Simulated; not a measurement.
# BPt3La, r2SCAN: a self-consistent calculation at fixed positions

Program: an electronic-structure code (development build), plane waves with its own PAW datasets. The cell is a known structure type with other elements put in, then strained and with its atoms displaced. It was generated, and needn't be a real material.

## Input

Lengths are in Å, energies in eV and positions fractional. Keys for the starting density, mixing and convergence are left out.

```yaml
crystal:
  lattice:
    - [4.214098, -0.032945, 0.078458]
    - [-0.032945, 4.313012, -0.076697]
    - [0.078458, -0.076697, 4.336617]
  atoms:
    - { symbol: B, position: [0.526207, 0.483715, 0.454274] }
    - { symbol: Pt, position: [0.028298, 0.497434, 0.52318] }
    - { symbol: Pt, position: [0.475017, 0.007497, 0.48067] }
    - { symbol: Pt, position: [0.525177, 0.513981, 0.944651] }
    - { symbol: La, position: [0.027901, 0.996322, 0.944858] }
kpoints:
  mp_grid: { grid: [4, 4, 4], shift: [0.5, 0.5, 0.0] }
magnetization:
  spin_polarized: false
scf:
  occupations: { method: fermi_dirac }
  lower_state_search: "off"
hamiltonian:
  pseudopotentials: { kind: paw }
  xc: r2scan
basis:
  ecutwfc: 500
```

## Result

- Free energy: -44034.5290 eV per cell, -8806.9058 eV per atom (its zero depends on the PAW datasets)
- Energy extrapolated to zero smearing: -44034.4883 eV per cell
- Valence electrons: 68
- k-points at the start of the run: 32
- Spin: not polarised

Electrons near each atom are the smooth valence density's integral over a sphere (radii in Å: B 1.15, Pt 1.40, La 1.40). The spheres may overlap, only waves up to 11 Å⁻¹ are summed, and the values aren't ionic charges.

| Atom | Electrons |
|---|---|
| B 1 | 3.35 |
| Pt 2 | 17.36 |
| Pt 3 | 17.31 |
| Pt 4 | 17.29 |
| La 5 | 8.44 |

Long-wave Fourier components of the smooth valence density, as the integral over the cell of the density times exp(-iG·r), in electrons:

| h k l | d, Å | Re | Im |
|---|---|---|---|
| 0 0 1 | 4.332 | -10.4 | 6.77 |
| 0 1 0 | 4.311 | -9.46 | 0.29 |
| 1 0 0 | 4.212 | -9.40 | -3.22 |
| 0 1 -1 | 3.111 | -4.80 | 6.85 |
| 1 0 1 | 3.076 | -5.30 | 5.45 |
| 1 -1 0 | 3.034 | -5.32 | -2.13 |
| 0 1 1 | 3.004 | -5.69 | -3.01 |
| 1 1 0 | 2.991 | -5.78 | -2.80 |
| 1 0 -1 | 2.966 | -4.91 | 3.39 |
| 1 -1 1 | 2.547 | 27.9 | 2.81 |
| 1 1 1 | 2.463 | 27.3 | 0.52 |
| 1 1 -1 | 2.460 | 26.2 | -6.09 |
| 1 -1 -1 | 2.428 | 26.5 | -4.01 |
| 0 0 2 | 2.166 | 21.6 | 5.88 |

This state isn't known to be the ground state.
